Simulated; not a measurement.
# W2Zn2O8, PBE: a self-consistent calculation at fixed positions

Program: an electronic-structure code (development build), plane waves with its own PAW datasets. The cell is disordered. It was generated, and needn't be a real material.

## Input

Lengths are in Å, energies in eV and positions fractional. Keys for the starting density, mixing and convergence are left out.

```yaml
crystal:
  lattice:
    - [4.147436, 0.202086, 0.058576]
    - [-0.164413, 6.401244, -0.05029]
    - [0.836559, -0.247483, 5.477298]
  atoms:
    - { symbol: W, position: [0.199708, 0.240673, 0.271818] }
    - { symbol: W, position: [0.68978, 0.60837, 0.302501] }
    - { symbol: Zn, position: [0.136448, 0.801855, 0.616954] }
    - { symbol: Zn, position: [0.652122, 0.029423, 0.516827] }
    - { symbol: O, position: [0.138931, 0.856285, 0.165781] }
    - { symbol: O, position: [0.568491, 0.080731, 0.915123] }
    - { symbol: O, position: [0.852204, 0.30595, 0.950346] }
    - { symbol: O, position: [0.178302, 0.167185, 0.723168] }
    - { symbol: O, position: [0.375634, 0.390816, 0.860212] }
    - { symbol: O, position: [0.772235, 0.833987, 0.952886] }
    - { symbol: O, position: [0.772858, 0.389218, 0.651425] }
    - { symbol: O, position: [0.417277, 0.677436, 0.902101] }
kpoints:
  mp_grid: { grid: [5, 3, 4], shift: [0.0, 0.0, 0.0] }
magnetization:
  spin_polarized: false
scf:
  occupations: { method: fermi_dirac }
  lower_state_search: "off"
hamiltonian:
  pseudopotentials: { kind: paw }
  xc: pbe
basis:
  ecutwfc: 420
```

## Result

- Free energy: -31914.0522 eV per cell, -2659.5044 eV per atom (its zero depends on the PAW datasets)
- Energy extrapolated to zero smearing: -31913.9032 eV per cell
- Valence electrons: 100
- k-points at the start of the run: 31
- Spin: not polarised

Electrons near each atom are the smooth valence density's integral over a sphere (radii in Å: W 1.40, Zn 1.40, O 0.95). The spheres may overlap, only waves up to 11 Å⁻¹ are summed, and the values aren't ionic charges.

| Atom | Electrons |
|---|---|
| W 1 | 11.73 |
| W 2 | 11.73 |
| Zn 3 | 11.13 |
| Zn 4 | 11.27 |
| O 5 | 5.34 |
| O 6 | 5.35 |
| O 7 | 5.32 |
| O 8 | 5.38 |
| O 9 | 5.30 |
| O 10 | 5.34 |
| O 11 | 5.34 |
| O 12 | 5.31 |

Long-wave Fourier components of the smooth valence density, as its integral over the cell times exp(-iG·r), in electrons:

| h k l | d, Å | Re | Im |
|---|---|---|---|
| 0 1 0 | 6.390 | 6.59 | -1.70 |
| 0 0 1 | 5.463 | -1.89 | 4.94 |
| 0 1 -1 | 4.283 | -7.64 | -6.35 |
| 1 0 0 | 4.096 | -2.37 | 1.98 |
| 0 1 1 | 4.033 | -3.74 | 2.39 |
| 1 0 1 | 3.570 | -2.58 | -4.23 |
| 1 1 0 | 3.500 | -0.60 | -2.37 |
| 1 -1 0 | 3.398 | 3.71 | -3.58 |
| 0 2 0 | 3.195 | -12.3 | 2.59 |
| 1 -1 1 | 3.132 | 3.69 | -7.19 |
| 1 1 1 | 3.102 | -8.21 | 8.59 |
| 1 0 -1 | 3.046 | -4.11 | 0.46 |
| 0 2 -1 | 2.834 | 0.04 | 4.77 |
| 1 1 -1 | 2.814 | 8.52 | -11.0 |

This state isn't known to be the ground state.
